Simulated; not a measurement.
# Ru2TeGe2, a composed functional: a self-consistent calculation at fixed positions

Program: an electronic-structure code (development build), plane waves with its own PAW datasets. The cell is a known structure type with other elements put in, at an estimated volume. It was generated, and needn't be a real material.

## Input

Lengths are in Å, energies in eV and positions fractional. Keys for the starting density, mixing and convergence are left out.

```yaml
crystal:
  lattice:
    - [0.0, 4.346256, 0.0]
    - [4.346256, 0.0, 0.0]
    - [2.173128, 2.173128, -5.086077]
  atoms:
    - { symbol: Ru, position: [0.75, 0.25, 0.5] }
    - { symbol: Ru, position: [0.25, 0.75, 0.5] }
    - { symbol: Te, position: [0.0, 0.0, 0.0] }
    - { symbol: Ge, position: [0.369, 0.369, 0.262] }
    - { symbol: Ge, position: [0.631, 0.631, 0.738] }
kpoints:
  mp_grid: { grid: [3, 3, 2], shift: [0, 0, 0] }
magnetization:
  spin_polarized: false
scf:
  occupations: { method: fermi_dirac, width: 0.011 }
hamiltonian:
  pseudopotentials: { kind: paw }
  xc:
    exchange: pbe
    correlation: pbe
    exx: { coeff: 0.331, omega: 0.269 }
basis:
  ecutwfc: 420
```

## Result

The hybrid ran on the mesh above. Its free energy and density were then corrected to a 5×5×4 mesh, by adding the change that a PBE run showed between the two meshes.

- Free energy: -27339.0607 eV per cell, -5467.8121 eV per atom (its zero depends on the PAW datasets)
- Valence electrons: 76
- k-points at the start of the run: 8
- Spin: not polarised

Electrons near each atom are the smooth valence density's integral over a sphere (radii in Å: Ru 1.40, Te 1.40, Ge 1.40). The spheres may overlap, only waves up to 11 Å⁻¹ are summed, and the values aren't ionic charges.

| Atom | Electrons |
|---|---|
| Ru 1 | 15.19 |
| Ru 2 | 15.19 |
| Te 3 | 13.84 |
| Ge 4 | 13.14 |
| Ge 5 | 13.14 |

Long-wave Fourier components of the smooth valence density, as its integral over the cell times exp(-iG·r), in electrons:

| h k l | d, Å | Re | Im |
|---|---|---|---|
| 0 0 1 | 5.086 | -15.5 | 0.00 |
| 0 1 0 | 3.997 | -3.61 | 0.00 |
| 0 1 1 | 3.997 | -3.60 | 0.00 |
| 1 0 0 | 3.997 | -3.61 | 0.00 |
| 1 0 1 | 3.997 | -3.60 | 0.00 |
| 1 1 1 | 3.073 | 9.22 | 0.00 |
| 1 -1 0 | 3.073 | 9.22 | 0.00 |
| 0 1 2 | 2.673 | 22.5 | 0.00 |
| 0 1 -1 | 2.673 | 22.5 | 0.00 |
| 1 0 2 | 2.673 | 22.5 | 0.00 |
| 1 0 -1 | 2.673 | 22.5 | 0.00 |
| 1 1 0 | 2.630 | 23.7 | 0.00 |
| 1 1 2 | 2.630 | 23.7 | 0.00 |
| 1 -1 1 | 2.630 | 23.7 | 0.00 |

This state isn't known to be the ground state.
